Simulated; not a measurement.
# Rh2As2, PBE: a self-consistent calculation at fixed positions

Program: an electronic-structure code (development build), plane waves with its own PAW datasets. The cell is a known structure type with other elements put in, then strained and with its atoms displaced. It was generated, and needn't be a real material.

## Input

Lengths are in Å, energies in eV and positions fractional. Keys for the starting density, mixing and convergence are left out.

```yaml
crystal:
  lattice:
    - [1.785814, 3.351678, -0.074703]
    - [-1.758081, 3.335667, 0.078665]
    - [-0.213277, 0.003181, 5.103913]
  atoms:
    - { symbol: Rh, position: [0.959588, 0.031334, 0.985654] }
    - { symbol: Rh, position: [0.032246, 0.989345, 0.520799] }
    - { symbol: As, position: [0.348829, 0.268791, 0.274663] }
    - { symbol: As, position: [0.621429, 0.680092, 0.712057] }
kpoints:
  mp_grid: { grid: [6, 6, 4], shift: [0.5, 0.5, 0.0] }
magnetization:
  spin_polarized: false
scf:
  occupations: { method: fermi_dirac }
  lower_state_search: "off"
hamiltonian:
  pseudopotentials: { kind: paw }
  xc: pbe
basis:
  ecutwfc: 420
```

## Result

- Free energy: -22517.2501 eV per cell, -5629.3125 eV per atom (its zero depends on the PAW datasets)
- Energy extrapolated to zero smearing: -22517.2161 eV per cell
- Valence electrons: 64
- k-points at the start of the run: 72
- Spin: not polarised

Electrons near each atom are the smooth valence density's integral over a sphere (radii in Å: Rh 1.40, As 1.40). The spheres may overlap, only waves up to 11 Å⁻¹ are summed, and the values aren't ionic charges.

| Atom | Electrons |
|---|---|
| Rh 1 | 16.60 |
| Rh 2 | 17.23 |
| As 3 | 14.39 |
| As 4 | 15.01 |

Long-wave Fourier components of the smooth valence density, as the integral over the cell of the density times exp(-iG·r), in electrons:

| h k l | d, Å | Re | Im |
|---|---|---|---|
| 0 0 1 | 5.090 | -4.89 | 2.96 |
| 1 1 0 | 3.344 | 11.9 | -3.89 |
| 1 0 0 | 3.136 | 8.20 | -0.74 |
| 0 1 0 | 3.114 | 16.3 | -2.35 |
| 1 1 1 | 2.797 | 17.2 | 9.35 |
| 1 1 -1 | 2.792 | -13.3 | -3.15 |
| 1 0 -1 | 2.764 | 16.3 | 3.24 |
| 0 1 1 | 2.750 | -16.5 | -3.81 |
| 1 0 1 | 2.585 | -10.9 | 4.81 |
| 0 1 -1 | 2.571 | 17.5 | -2.37 |
| 0 0 2 | 2.545 | 1.54 | -2.12 |
| 1 0 -2 | 2.052 | 18.5 | 0.90 |
| 0 1 2 | 2.048 | 22.6 | 0.70 |
| 1 1 2 | 2.027 | 15.3 | -0.21 |

This state isn't known to be the ground state.
